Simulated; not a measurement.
# Ti4C2S2, r2SCAN: a self-consistent calculation at fixed positions

Program: an electronic-structure code (development build), plane waves with its own PAW datasets. The cell is strained, with displaced atoms. It was generated, and needn't be a real material.

## Input

Lengths are in Å, energies in eV and positions fractional. Keys for the starting density, mixing and convergence are left out.

```yaml
crystal:
  lattice:
    - [1.64955, 2.716638, 0.036503]
    - [-1.588763, 2.681543, 0.043823]
    - [-0.02554, 0.161813, 11.074691]
  atoms:
    - { symbol: Ti, position: [0.384324, 0.238579, 0.08986] }
    - { symbol: Ti, position: [0.653086, 0.686102, 0.596036] }
    - { symbol: Ti, position: [0.285444, 0.389766, 0.390974] }
    - { symbol: Ti, position: [0.744556, 0.625668, 0.905773] }
    - { symbol: C, position: [0.94618, 0.009637, 0.995134] }
    - { symbol: C, position: [0.958955, 0.030116, 0.5117] }
    - { symbol: S, position: [0.623256, 0.722637, 0.227474] }
    - { symbol: S, position: [0.279255, 0.32144, 0.745121] }
kpoints:
  mp_grid: { grid: [6, 7, 2], shift: [0.5, 0.0, 0.0] }
magnetization:
  spin_polarized: true
scf:
  occupations: { method: fermi_dirac }
hamiltonian:
  pseudopotentials: { kind: paw }
  xc: r2scan
basis:
  ecutwfc: 500
```

## Result

- Free energy: -12340.9631 eV per cell, -1542.6204 eV per atom (its zero depends on the PAW datasets)
- Energy extrapolated to zero smearing: -12340.9207 eV per cell
- Valence electrons: 68
- k-points at the start of the run: 42
- Spin: collinear, with every site's spin moment under 0.01 μB

Electrons near each atom are the smooth valence density's integral over a sphere (radii in Å: Ti 1.40, C 1.06, S 1.32). The spheres may overlap, only waves up to 11 Å⁻¹ are summed, and the values aren't ionic charges.

| Atom | Electrons |
|---|---|
| Ti 1 | 11.94 |
| Ti 2 | 11.60 |
| Ti 3 | 11.07 |
| Ti 4 | 11.70 |
| C 5 | 4.23 |
| C 6 | 4.00 |
| S 7 | 5.82 |
| S 8 | 5.69 |

Long-wave Fourier components of the smooth valence density, as its integral over the cell times exp(-iG·r), in electrons:

| h k l | d, Å | Re | Im |
|---|---|---|---|
| 0 0 1 | 11.071 | 1.52 | -0.03 |
| 0 0 2 | 5.535 | 11.5 | -1.25 |
| 0 0 3 | 3.690 | 2.11 | 1.19 |
| 1 0 0 | 2.804 | -8.61 | 1.94 |
| 0 0 4 | 2.768 | -11.9 | -1.17 |
| 0 1 0 | 2.749 | -9.03 | -0.40 |
| 1 0 1 | 2.725 | -10.2 | 5.58 |
| 1 0 -1 | 2.711 | 9.33 | 0.03 |
| 1 1 0 | 2.698 | -14.7 | 0.35 |
| 0 1 1 | 2.680 | -5.55 | -4.36 |
| 0 1 -1 | 2.656 | 10.8 | -1.32 |
| 1 1 1 | 2.639 | 6.22 | -0.24 |
| 1 1 -1 | 2.603 | -11.6 | 0.52 |
| 1 0 2 | 2.512 | 3.19 | 9.31 |

This state isn't known to be the ground state.
